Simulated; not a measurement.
# V2Ti4O8, a composed functional: a self-consistent calculation at fixed positions

Program: an electronic-structure code (development build), plane waves with its own PAW datasets. The cell is a known structure type with other elements put in, at an estimated volume. It was generated, and needn't be a real material.

## Input

Lengths are in Å, energies in eV and positions fractional. Keys for the starting density, mixing and convergence are left out.

```yaml
crystal:
  lattice:
    - [0.0, 4.00671527, 4.00671527]
    - [4.00671527, 0.0, 4.00671527]
    - [4.00671527, 4.00671527, 0.0]
  atoms:
    - { symbol: V, position: [0.125, 0.125, 0.125] }
    - { symbol: V, position: [0.875, 0.875, 0.875] }
    - { symbol: Ti, position: [0.5, 0.5, 0.5] }
    - { symbol: Ti, position: [0.0, 0.5, 0.5] }
    - { symbol: Ti, position: [0.5, 0.5, 0.0] }
    - { symbol: Ti, position: [0.5, 0.0, 0.5] }
    - { symbol: O, position: [0.2646, 0.2646, 0.2646] }
    - { symbol: O, position: [0.2938, 0.7354, 0.7354] }
    - { symbol: O, position: [0.2646, 0.2646, 0.7062] }
    - { symbol: O, position: [0.7354, 0.2938, 0.7354] }
    - { symbol: O, position: [0.7062, 0.2646, 0.2646] }
    - { symbol: O, position: [0.7354, 0.7354, 0.7354] }
    - { symbol: O, position: [0.2646, 0.7062, 0.2646] }
    - { symbol: O, position: [0.7354, 0.7354, 0.2938] }
kpoints:
  mp_grid: { grid: [4, 4, 4], shift: [0.0, 0.0, 0.0] }
magnetization:
  spin_polarized: false
scf:
  occupations: { method: gaussian, width: 0.0172 }
  lower_state_search: "off"
hamiltonian:
  pseudopotentials: { kind: paw }
  xc: { exchange: { rpw86: 0.67, rpbe: 0.33 }, correlation: lyp }
basis:
  ecutwfc: 420
```

## Result

- Free energy: -20510.6826 eV per cell, -1465.0488 eV per atom (its zero depends on the PAW datasets)
- Energy extrapolated to zero smearing: -20510.6802 eV per cell
- Valence electrons: 122
- k-points at the start of the run: 8
- Spin: not polarised

Electrons near each atom are the smooth valence density's integral over a sphere (radii in Å: V 1.40, Ti 1.40, O 0.95). The spheres may overlap, only waves up to 11 Å⁻¹ are summed, and the values aren't ionic charges.

| Atom | Electrons |
|---|---|
| V 1 | 12.92 |
| V 2 | 12.92 |
| Ti 3 | 12.97 |
| Ti 4 | 12.97 |
| Ti 5 | 12.97 |
| Ti 6 | 12.97 |
| O 7 | 5.99 |
| O 8 | 5.99 |
| O 9 | 5.99 |
| O 10 | 5.99 |
| O 11 | 5.99 |
| O 12 | 5.99 |
| O 13 | 5.99 |
| O 14 | 5.99 |

Long-wave Fourier components of the smooth valence density, as its integral over the cell times exp(-iG·r), in electrons:

| h k l | d, Å | Re | Im |
|---|---|---|---|
| 0 0 1 | 4.627 | -9.90 | 0.00 |
| 0 1 0 | 4.627 | -9.90 | 0.00 |
| 1 0 0 | 4.627 | -9.90 | 0.00 |
| 1 1 1 | 4.627 | 9.90 | 0.00 |
| 0 1 -1 | 2.833 | 17.3 | 0.00 |
| 1 0 -1 | 2.833 | 17.3 | 0.00 |
| 1 1 2 | 2.833 | -17.3 | 0.00 |
| 1 2 1 | 2.833 | -17.3 | 0.00 |
| 1 -1 0 | 2.833 | 17.3 | 0.00 |
| 2 1 1 | 2.833 | -17.3 | 0.00 |
| 0 1 2 | 2.416 | -20.8 | 0.00 |
| 0 2 1 | 2.416 | -20.8 | 0.00 |
| 1 0 2 | 2.416 | -20.8 | 0.00 |
| 1 1 -1 | 2.416 | 20.8 | 0.00 |

This state isn't known to be the ground state.
